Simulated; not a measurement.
# Li4H4Rh, r2SCAN: a self-consistent calculation at fixed positions

Program: an electronic-structure code (development build), plane waves with its own PAW datasets. The cell is strained, with displaced atoms. It was generated, and needn't be a real material.

## Input

Lengths are in Å, energies in eV and positions fractional. Keys for the starting density, mixing and convergence are left out.

```yaml
crystal:
  lattice:
    - [-0.098752, 0.124727, 4.135018]
    - [3.120273, -3.181318, 1.895322]
    - [3.298325, 3.260618, -2.047496]
  atoms:
    - { symbol: Li, position: [0.205538, 0.197512, 0.580268] }
    - { symbol: Li, position: [0.382071, 0.397453, 0.197618] }
    - { symbol: Li, position: [0.809048, 0.808951, 0.408747] }
    - { symbol: Li, position: [0.579563, 0.620821, 0.788467] }
    - { symbol: H, position: [0.304059, 0.78113, 0.340174] }
    - { symbol: H, position: [0.076711, 0.626184, 0.787235] }
    - { symbol: H, position: [0.721079, 0.223315, 0.649275] }
    - { symbol: H, position: [0.897515, 0.334074, 0.220123] }
    - { symbol: Rh, position: [0.983073, 0.011361, 0.004987] }
kpoints:
  mp_grid: { grid: [5, 4, 4], shift: [0.5, 0.0, 0.0] }
magnetization:
  spin_polarized: false
scf:
  occupations: { method: fermi_dirac }
  lower_state_search: "off"
hamiltonian:
  pseudopotentials: { kind: paw }
  xc: r2scan
basis:
  ecutwfc: 500
```

## Result

- Free energy: -7302.8225 eV per cell, -811.4247 eV per atom (its zero depends on the PAW datasets)
- Energy extrapolated to zero smearing: -7302.7970 eV per cell
- Valence electrons: 33
- k-points at the start of the run: 42
- Spin: not polarised

Electrons near each atom are the smooth valence density's integral over a sphere (radii in Å: Li 1.40, H 0.66, Rh 1.40). The spheres may overlap, only waves up to 11 Å⁻¹ are summed, and the values aren't ionic charges.

| Atom | Electrons |
|---|---|
| Li 1 | 2.80 |
| Li 2 | 2.79 |
| Li 3 | 2.74 |
| Li 4 | 2.75 |
| H 5 | 0.65 |
| H 6 | 0.64 |
| H 7 | 0.65 |
| H 8 | 0.68 |
| Rh 9 | 16.21 |

Long-wave Fourier components of the smooth valence density, as its integral over the cell times exp(-iG·r), in electrons:

| h k l | d, Å | Re | Im |
|---|---|---|---|
| 0 0 1 | 4.646 | 10.8 | -0.56 |
| 0 1 0 | 4.524 | 11.2 | -0.98 |
| 1 0 0 | 3.591 | 11.0 | 0.99 |
| 1 0 -1 | 3.549 | 11.2 | 1.78 |
| 1 1 -1 | 3.401 | 10.9 | 0.96 |
| 1 1 0 | 3.395 | 10.8 | 0.52 |
| 0 1 -1 | 3.278 | 9.69 | -0.23 |
| 0 1 1 | 3.206 | 8.52 | -1.27 |
| 1 -1 0 | 2.454 | 12.9 | 2.18 |
| 1 0 1 | 2.437 | 6.76 | 0.28 |
| 1 -1 -1 | 2.425 | 6.62 | 2.11 |
| 1 0 -2 | 2.398 | 12.8 | 1.19 |
| 1 1 -2 | 2.365 | 6.15 | 1.03 |
| 1 1 1 | 2.359 | 12.6 | 0.11 |

This state isn't known to be the ground state.
